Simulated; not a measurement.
# Sn4Li2Ce2, r2SCAN: a self-consistent calculation at fixed positions

Program: an electronic-structure code (development build), plane waves with its own PAW datasets. The cell is a crystal's, with a point defect. It was generated, and needn't be a real material.

## Input

Lengths are in Å, energies in eV and positions fractional. Keys for the starting density, mixing and convergence are left out.

```yaml
crystal:
  lattice:
    - [4.43342, 0.014934, -0.001544]
    - [2.186358, -8.793298, 0.054228]
    - [0.001571, 0.027543, -4.431356]
  atoms:
    - { symbol: Sn, position: [0.465406, 0.069027, 0.742492] }
    - { symbol: Li, position: [0.540507, 0.913641, 0.273494] }
    - { symbol: Ce, position: [0.031303, 0.803019, 0.783618] }
    - { symbol: Ce, position: [0.924277, 0.206279, 0.293348] }
    - { symbol: Sn, position: [0.743142, 0.494055, 0.755352] }
    - { symbol: Sn, position: [0.248773, 0.512098, 0.252421] }
    - { symbol: Li, position: [0.314372, 0.372559, 0.75335] }
    - { symbol: Sn, position: [0.678654, 0.617417, 0.237907] }
kpoints:
  mp_grid: { grid: [4, 2, 4], shift: [0.5, 0.5, 0.0] }
magnetization:
  spin_polarized: false
scf:
  occupations: { method: fermi_dirac, width: 0.0455 }
  lower_state_search: standard
hamiltonian:
  pseudopotentials: { kind: paw }
  xc: r2scan
basis:
  ecutwfc: 500
```

## Result

- Free energy: -37741.5085 eV per cell, -4717.6886 eV per atom (its zero depends on the PAW datasets)
- Energy extrapolated to zero smearing: -37741.4597 eV per cell
- Valence electrons: 86
- k-points at the start of the run: 16
- Spin: not polarised

Electrons near each atom are the smooth valence density's integral over a sphere (radii in Å: Sn 1.40, Li 1.40, Ce 1.40). The spheres may overlap, only waves up to 11 Å⁻¹ are summed, and the values aren't ionic charges.

| Atom | Electrons |
|---|---|
| Sn 1 | 12.48 |
| Li 2 | 3.05 |
| Ce 3 | 9.32 |
| Ce 4 | 9.26 |
| Sn 5 | 12.78 |
| Sn 6 | 12.85 |
| Li 7 | 3.37 |
| Sn 8 | 13.08 |

Long-wave Fourier components of the smooth valence density, as the integral over the cell of the density times exp(-iG·r), in electrons:

| h k l | d, Å | Re | Im |
|---|---|---|---|
| 0 1 0 | 8.800 | -16.9 | 2.99 |
| 0 0 1 | 4.431 | -0.27 | 0.29 |
| 0 2 0 | 4.400 | 17.9 | -14.4 |
| 1 0 0 | 4.306 | -4.83 | 7.48 |
| 1 1 0 | 4.292 | -6.35 | -5.21 |
| 0 1 -1 | 3.978 | -4.13 | -9.93 |
| 0 1 1 | 3.938 | 1.10 | 16.9 |
| 1 -1 0 | 3.549 | 0.64 | -7.01 |
| 1 2 0 | 3.526 | -8.17 | 7.61 |
| 0 2 -1 | 3.142 | 9.53 | -3.33 |
| 0 2 1 | 3.103 | -9.14 | 4.82 |
| 1 0 1 | 3.094 | -2.04 | -3.23 |
| 1 1 -1 | 3.087 | 2.77 | 6.23 |
| 1 0 -1 | 3.082 | 2.41 | 3.60 |

This state isn't known to be the ground state. Spin polarisation was switched off, and a magnetic state may lie much lower.
